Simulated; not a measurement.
# Rh10Dy2, r2SCAN: a self-consistent calculation at fixed positions

Program: an electronic-structure code (development build), plane waves with its own PAW datasets. The cell is a slab in vacuum. It was generated, and needn't be a real material.

## Input

Lengths are in Å, energies in eV and positions fractional. Keys for the starting density, mixing and convergence are left out.

```yaml
crystal:
  lattice:
    - [4.622438, 0.0, 0.0]
    - [0.311763, 5.204699, 0.0]
    - [0.0, 0.0, 18.492189]
  atoms:
    - { symbol: Rh, position: [0.013808, 0.368389, 0.040726] }
    - { symbol: Rh, position: [0.016964, 0.898776, 0.286177] }
    - { symbol: Rh, position: [0.015662, 0.90568, 0.117959] }
    - { symbol: Rh, position: [0.024228, 0.454337, 0.356453] }
    - { symbol: Dy, position: [0.973692, 0.440398, 0.192946] }
    - { symbol: Dy, position: [0.996023, 0.922186, 0.437701] }
    - { symbol: Rh, position: [0.55653, 0.690898, 0.080858] }
    - { symbol: Rh, position: [0.484077, 0.122127, 0.31852] }
    - { symbol: Rh, position: [0.469505, 0.921472, 0.198123] }
    - { symbol: Rh, position: [0.515238, 0.420652, 0.445023] }
    - { symbol: Rh, position: [0.490851, 0.149624, 0.069818] }
    - { symbol: Rh, position: [0.495074, 0.640518, 0.305791] }
kpoints:
  mp_grid: { grid: [4, 4, 1], shift: [0.5, 0.0, 0.0] }
magnetization:
  spin_polarized: false
scf:
  occupations: { method: fermi_dirac }
  lower_state_search: standard
hamiltonian:
  pseudopotentials: { kind: paw }
  xc: r2scan
basis:
  ecutwfc: 500
```

## Result

- Free energy: -85375.0085 eV per cell, -7114.5840 eV per atom (its zero depends on the PAW datasets)
- Energy extrapolated to zero smearing: -85374.4681 eV per cell
- Valence electrons: 210
- k-points at the start of the run: 8
- Spin: not polarised

Electrons near each atom are the smooth valence density's integral over a sphere (radii in Å: Rh 1.40, Dy 1.40). The spheres may overlap, only waves up to 11 Å⁻¹ are summed, and the values aren't ionic charges.

| Atom | Electrons |
|---|---|
| Rh 1 | 16.05 |
| Rh 2 | 16.34 |
| Rh 3 | 16.23 |
| Rh 4 | 16.20 |
| Dy 5 | 17.78 |
| Dy 6 | 17.74 |
| Rh 7 | 16.28 |
| Rh 8 | 16.29 |
| Rh 9 | 16.42 |
| Rh 10 | 15.97 |
| Rh 11 | 16.24 |
| Rh 12 | 16.38 |

Long-wave Fourier components of the smooth valence density, as its integral over the cell times exp(-iG·r), in electrons:

| h k l | d, Å | Re | Im |
|---|---|---|---|
| 0 0 1 | 18.492 | 9.87 | -139 |
| 0 0 2 | 9.246 | -8.07 | -3.10 |
| 0 0 3 | 6.164 | 14.8 | -47.7 |
| 0 1 0 | 5.205 | 3.55 | 6.46 |
| 0 1 1 | 5.010 | 16.6 | -9.34 |
| 0 1 -1 | 5.010 | -7.66 | 4.04 |
| 0 0 4 | 4.623 | -10.6 | -25.8 |
| 1 0 0 | 4.614 | 4.78 | -2.20 |
| 0 1 2 | 4.535 | -4.54 | -27.8 |
| 0 1 -2 | 4.535 | -13.9 | -7.17 |
| 1 0 1 | 4.477 | -5.17 | -0.44 |
| 1 0 -1 | 4.477 | 1.53 | 4.64 |
| 1 0 2 | 4.129 | 5.36 | 6.49 |
| 1 0 -2 | 4.129 | -3.29 | 3.65 |

This state isn't known to be the ground state.
